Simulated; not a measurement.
# S2NiLa, PBEsol with spin-orbit coupling: a self-consistent calculation at fixed positions

Program: an electronic-structure code (development build), plane waves with its own PAW datasets. The cell is a known structure type with other elements put in, then strained and with its atoms displaced. It was generated, and needn't be a real material.

## Input

Lengths are in Å, energies in eV and positions fractional. Keys for the starting density, mixing and convergence are left out.

```yaml
crystal:
  lattice:
    - [2.015596, 3.430332, 0.016458]
    - [-1.999582, 3.421087, 0.036558]
    - [-0.03283, 0.049997, 6.519683]
  atoms:
    - { symbol: S, position: [0.359345, 0.319424, 0.782621] }
    - { symbol: S, position: [0.677406, 0.687054, 0.258597] }
    - { symbol: Ni, position: [0.380059, 0.292703, 0.422437], spin: 2, spin_axis: [-0.00504, 0.00767, 0.99996] }
    - { symbol: La, position: [0.037636, 0.065502, 0.029901] }
kpoints:
  mp_grid: { grid: [5, 5, 3], shift: [0.5, 0.0, 0.5] }
magnetization:
  noncollinear: true
  spin_orbit: true
scf:
  occupations: { method: fermi_dirac }
hamiltonian:
  pseudopotentials: { kind: paw_fr }
  xc: pbesol
basis:
  ecutwfc: 420
```

## Result

- Free energy: -13745.6951 eV per cell, -3436.4238 eV per atom (its zero depends on the PAW datasets)
- Energy extrapolated to zero smearing: -13745.6390 eV per cell
- Valence electrons: 41
- k-points at the start of the run: 75
- Spin: spinor wavefunctions
- Total spin moment of the cell: about (0.7, -0.7, -0.1) μB

Electrons near each atom are the smooth valence density's integral over a sphere (radii in Å: S 1.32, Ni 1.38, La 1.40). The spheres may overlap, only waves up to 11 Å⁻¹ are summed, and the values aren't ionic charges. The spin moments are the program's own, under a smooth weight round each atom that overlaps its neighbours', so an atom can show some of a neighbour's spin and they needn't add up to the total.

| Atom | Electrons | Spin moment (x, y, z), μB |
|---|---|---|
| S 1 | 5.42 | 0.03, -0.03, 0.00 |
| S 2 | 5.46 | 0.05, -0.05, -0.01 |
| Ni 3 | 17.26 | 0.56, -0.60, -0.07 |
| La 4 | 8.40 | 0.01, -0.01, 0.00 |

Long-wave Fourier components of the smooth valence density, as its integral over the cell times exp(-iG·r), in electrons:

| h k l | d, Å | Re | Im |
|---|---|---|---|
| 0 0 1 | 6.519 | -5.65 | -9.46 |
| 1 0 0 | 3.471 | -9.17 | -10.7 |
| 0 1 0 | 3.457 | -1.85 | -15.9 |
| 1 1 0 | 3.425 | -6.33 | 10.2 |
| 0 0 2 | 3.259 | 6.40 | 11.4 |
| 0 1 1 | 3.075 | 5.22 | 10.2 |
| 1 0 -1 | 3.065 | 12.6 | 3.30 |
| 1 0 1 | 3.063 | 12.4 | 10.1 |
| 1 1 1 | 3.052 | 9.46 | -9.56 |
| 0 1 -1 | 3.033 | 8.32 | 8.43 |
| 1 1 -1 | 3.013 | 7.72 | -15.4 |
| 0 1 2 | 2.391 | 11.4 | -11.3 |
| 1 1 2 | 2.380 | -9.46 | -1.34 |
| 1 0 -2 | 2.377 | -8.06 | 3.19 |

This state isn't known to be the ground state.
